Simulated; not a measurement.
# Sb4Pr2Pd2, r2SCAN: a self-consistent calculation at fixed positions

Program: an electronic-structure code (development build), plane waves with its own PAW datasets. The cell is strained, with displaced atoms. It was generated, and needn't be a real material.

## Input

Lengths are in Å, energies in eV and positions fractional. Keys for the starting density, mixing and convergence are left out.

```yaml
crystal:
  lattice:
    - [4.325844, -0.017742, -0.008695]
    - [-0.017742, 4.292999, -0.00845]
    - [-0.019074, -0.018535, 9.760511]
  atoms:
    - { symbol: Sb, position: [0.803773, 0.286201, 0.477301] }
    - { symbol: Sb, position: [0.269484, 0.663622, 0.521757] }
    - { symbol: Sb, position: [0.215937, 0.238281, 0.652422] }
    - { symbol: Sb, position: [0.766458, 0.729413, 0.323093] }
    - { symbol: Pr, position: [0.24639, 0.239772, 0.235279] }
    - { symbol: Pr, position: [0.727562, 0.790783, 0.733291] }
    - { symbol: Pd, position: [0.733725, 0.212527, 0.00409] }
    - { symbol: Pd, position: [0.322086, 0.742709, 0.996632] }
kpoints:
  mp_grid: { grid: [4, 4, 2], shift: [0.0, 0.5, 0.0] }
magnetization:
  spin_polarized: false
scf:
  occupations: { method: methfessel_paxton, width: 0.2368 }
  lower_state_search: standard
hamiltonian:
  pseudopotentials: { kind: paw }
  xc: r2scan
basis:
  ecutwfc: 500
```

## Result

- Free energy: -53855.2968 eV per cell, -6731.9121 eV per atom (its zero depends on the PAW datasets)
- Energy extrapolated to zero smearing: -53855.2833 eV per cell
- Valence electrons: 122
- k-points at the start of the run: 16
- Spin: not polarised

Electrons near each atom are the smooth valence density's integral over a sphere (radii in Å: Sb 1.40, Pr 1.40, Pd 1.40). The spheres may overlap, only waves up to 11 Å⁻¹ are summed, and the values aren't ionic charges.

| Atom | Electrons |
|---|---|
| Sb 1 | 13.81 |
| Sb 2 | 13.91 |
| Sb 3 | 13.85 |
| Sb 4 | 13.50 |
| Pr 5 | 10.50 |
| Pr 6 | 10.56 |
| Pd 7 | 17.12 |
| Pd 8 | 17.11 |

Long-wave Fourier components of the smooth valence density, as its integral over the cell times exp(-iG·r), in electrons:

| h k l | d, Å | Re | Im |
|---|---|---|---|
| 0 0 1 | 9.760 | -7.94 | -1.28 |
| 0 0 2 | 4.880 | 24.2 | -5.37 |
| 1 0 0 | 4.326 | -2.87 | 0.99 |
| 0 1 0 | 4.293 | -3.65 | -1.24 |
| 1 0 -1 | 3.961 | -18.0 | 2.84 |
| 1 0 1 | 3.949 | -4.86 | 0.47 |
| 0 1 -1 | 3.935 | 10.5 | -1.33 |
| 0 1 1 | 3.924 | 10.6 | 4.43 |
| 0 0 3 | 3.253 | 26.4 | 4.21 |
| 1 0 -2 | 3.244 | 14.3 | -1.91 |
| 1 0 2 | 3.231 | -25.1 | -1.61 |
| 0 1 -2 | 3.229 | 6.50 | -1.41 |
| 0 1 2 | 3.217 | -18.1 | -4.43 |
| 1 -1 0 | 3.060 | -9.49 | 15.1 |

This state isn't known to be the ground state.
